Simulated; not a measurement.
# P4Cu4Th2, a composed functional: a self-consistent calculation at fixed positions

Program: an electronic-structure code (development build), plane waves with its own PAW datasets. The cell is strained, with displaced atoms. It was generated, and needn't be a real material.

## Input

Lengths are in Å, energies in eV and positions fractional. Keys for the starting density, mixing and convergence are left out.

```yaml
crystal:
  lattice:
    - [5.989819, 3.525792, -0.030158]
    - [-1.91803, 3.389693, -0.048422]
    - [0.014666, -0.081329, 6.39942]
  atoms:
    - { symbol: P, position: [0.162451, 0.512217, 0.267933] }
    - { symbol: P, position: [0.67265, 0.97838, 0.264603] }
    - { symbol: P, position: [0.328095, 0.991505, 0.738728] }
    - { symbol: P, position: [0.840818, 0.536735, 0.747889] }
    - { symbol: Cu, position: [0.183978, 0.460175, 0.627011] }
    - { symbol: Cu, position: [0.656192, 0.005872, 0.639428] }
    - { symbol: Cu, position: [0.323425, 0.003244, 0.362877] }
    - { symbol: Cu, position: [0.817972, 0.507279, 0.359972] }
    - { symbol: Th, position: [0.994996, 0.031604, 0.01754] }
    - { symbol: Th, position: [0.511592, 0.507616, 0.024394] }
kpoints:
  mp_grid: { grid: [3, 5, 3], shift: [0.5, 0.5, 0.5] }
magnetization:
  spin_polarized: false
scf:
  occupations: { method: gaussian, width: 0.0136 }
  lower_state_search: "off"
hamiltonian:
  pseudopotentials: { kind: paw }
  xc: { exchange: r2scan, correlation: pbesol }
basis:
  ecutwfc: 500
```

## Result

- Free energy: -56119.1447 eV per cell, -5611.9145 eV per atom (its zero depends on the PAW datasets)
- Energy extrapolated to zero smearing: -56119.1447 eV per cell
- Valence electrons: 120
- k-points at the start of the run: 23
- Spin: not polarised

Electrons near each atom are the smooth valence density's integral over a sphere (radii in Å: P 1.39, Cu 1.40, Th 1.40). The spheres may overlap, only waves up to 11 Å⁻¹ are summed, and the values aren't ionic charges.

| Atom | Electrons |
|---|---|
| P 1 | 5.04 |
| P 2 | 5.17 |
| P 3 | 4.95 |
| P 4 | 4.90 |
| Cu 5 | 18.86 |
| Cu 6 | 18.70 |
| Cu 7 | 18.82 |
| Cu 8 | 18.86 |
| Th 9 | 8.67 |
| Th 10 | 8.66 |

Long-wave Fourier components of the smooth valence density, as its integral over the cell times exp(-iG·r), in electrons:

| h k l | d, Å | Re | Im |
|---|---|---|---|
| 1 0 0 | 6.949 | -2.74 | -0.31 |
| 0 0 1 | 6.398 | -29.8 | -3.10 |
| 1 0 -1 | 4.727 | 0.81 | 4.53 |
| 1 0 1 | 4.687 | 2.79 | 1.18 |
| 0 1 0 | 3.893 | 0.47 | -3.63 |
| 2 0 0 | 3.475 | -30.8 | -2.08 |
| 1 1 0 | 3.421 | -27.3 | -3.32 |
| 1 -1 0 | 3.372 | -18.4 | 0.33 |
| 0 1 -1 | 3.363 | -3.04 | 0.45 |
| 0 1 1 | 3.290 | 3.41 | 3.58 |
| 0 0 2 | 3.199 | -8.27 | -2.04 |
| 2 0 -1 | 3.064 | 1.58 | -0.36 |
| 1 1 -1 | 3.050 | 59.5 | 2.72 |
| 2 0 1 | 3.043 | 59.2 | 3.29 |

This state isn't known to be the ground state.
